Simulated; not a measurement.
# Zr2Al4C5, r2SCAN: a self-consistent calculation at fixed positions

Program: an electronic-structure code (development build), plane waves with its own PAW datasets. The cell is a slab in vacuum. It was generated, and needn't be a real material.

## Input

Lengths are in Å, energies in eV and positions fractional. Keys for the starting density, mixing and convergence are left out.

```yaml
crystal:
  lattice:
    - [3.329085, 0.0, 0.0]
    - [-1.765389, -2.85671, 0.0]
    - [0.0, 0.0, 21.156758]
  atoms:
    - { symbol: Zr, position: [0.64918, 0.328589, 0.542234] }
    - { symbol: Al, position: [0.950198, 0.970174, 0.312765] }
    - { symbol: Al, position: [0.572535, 0.286626, 0.028093] }
    - { symbol: C, position: [0.312393, 0.603816, 0.611481] }
    - { symbol: C, position: [0.996112, 0.991344, 0.493441] }
    - { symbol: Al, position: [0.00915, 0.042741, 0.105718] }
    - { symbol: Zr, position: [0.302435, 0.666921, 0.418712] }
    - { symbol: C, position: [0.665589, 0.309005, 0.352673] }
    - { symbol: C, position: [0.733398, 0.39302, 0.108362] }
    - { symbol: Al, position: [0.671469, 0.318171, 0.207377] }
    - { symbol: C, position: [0.024928, 0.012975, 0.231605] }
kpoints:
  mp_grid: { grid: [6, 6, 1], shift: [0.5, 0.0, 0.0] }
magnetization:
  spin_polarized: false
scf:
  occupations: { method: fermi_dirac, width: 0.0814 }
  lower_state_search: "off"
hamiltonian:
  pseudopotentials: { kind: paw }
  xc: r2scan
basis:
  ecutwfc: 500
```

## Result

- Free energy: -11806.3110 eV per cell, -1073.3010 eV per atom (its zero depends on the PAW datasets)
- Energy extrapolated to zero smearing: -11806.2568 eV per cell
- Valence electrons: 56
- k-points at the start of the run: 18
- Spin: not polarised

Electrons near each atom are the smooth valence density's integral over a sphere (radii in Å: Zr 1.40, Al 1.40, C 1.06). The spheres may overlap, only waves up to 11 Å⁻¹ are summed, and the values aren't ionic charges.

| Atom | Electrons |
|---|---|
| Zr 1 | 10.46 |
| Al 2 | 3.21 |
| Al 3 | 2.60 |
| C 4 | 3.26 |
| C 5 | 3.96 |
| Al 6 | 3.24 |
| Zr 7 | 10.19 |
| C 8 | 3.95 |
| C 9 | 4.33 |
| Al 10 | 2.96 |
| C 11 | 4.18 |

Long-wave Fourier components of the smooth valence density, as its integral over the cell times exp(-iG·r), in electrons:

| h k l | d, Å | Re | Im |
|---|---|---|---|
| 0 0 1 | 21.157 | -22.7 | -17.6 |
| 0 0 2 | 10.578 | 14.8 | -3.51 |
| 0 0 3 | 7.052 | -7.47 | -2.11 |
| 0 0 4 | 5.289 | -1.73 | -4.18 |
| 0 0 5 | 4.231 | 2.99 | 2.23 |
| 0 0 6 | 3.526 | -7.16 | -5.42 |
| 0 0 7 | 3.022 | -0.26 | 8.73 |
| 1 -1 0 | 2.920 | -4.14 | -3.74 |
| 1 -1 1 | 2.893 | 2.62 | -1.22 |
| 1 -1 -1 | 2.893 | 5.10 | -1.12 |
| 0 1 0 | 2.857 | -4.47 | -3.43 |
| 1 0 0 | 2.832 | -2.17 | 1.97 |
| 0 1 1 | 2.831 | 2.77 | -2.43 |
| 0 1 -1 | 2.831 | 3.83 | 0.48 |

This state isn't known to be the ground state.
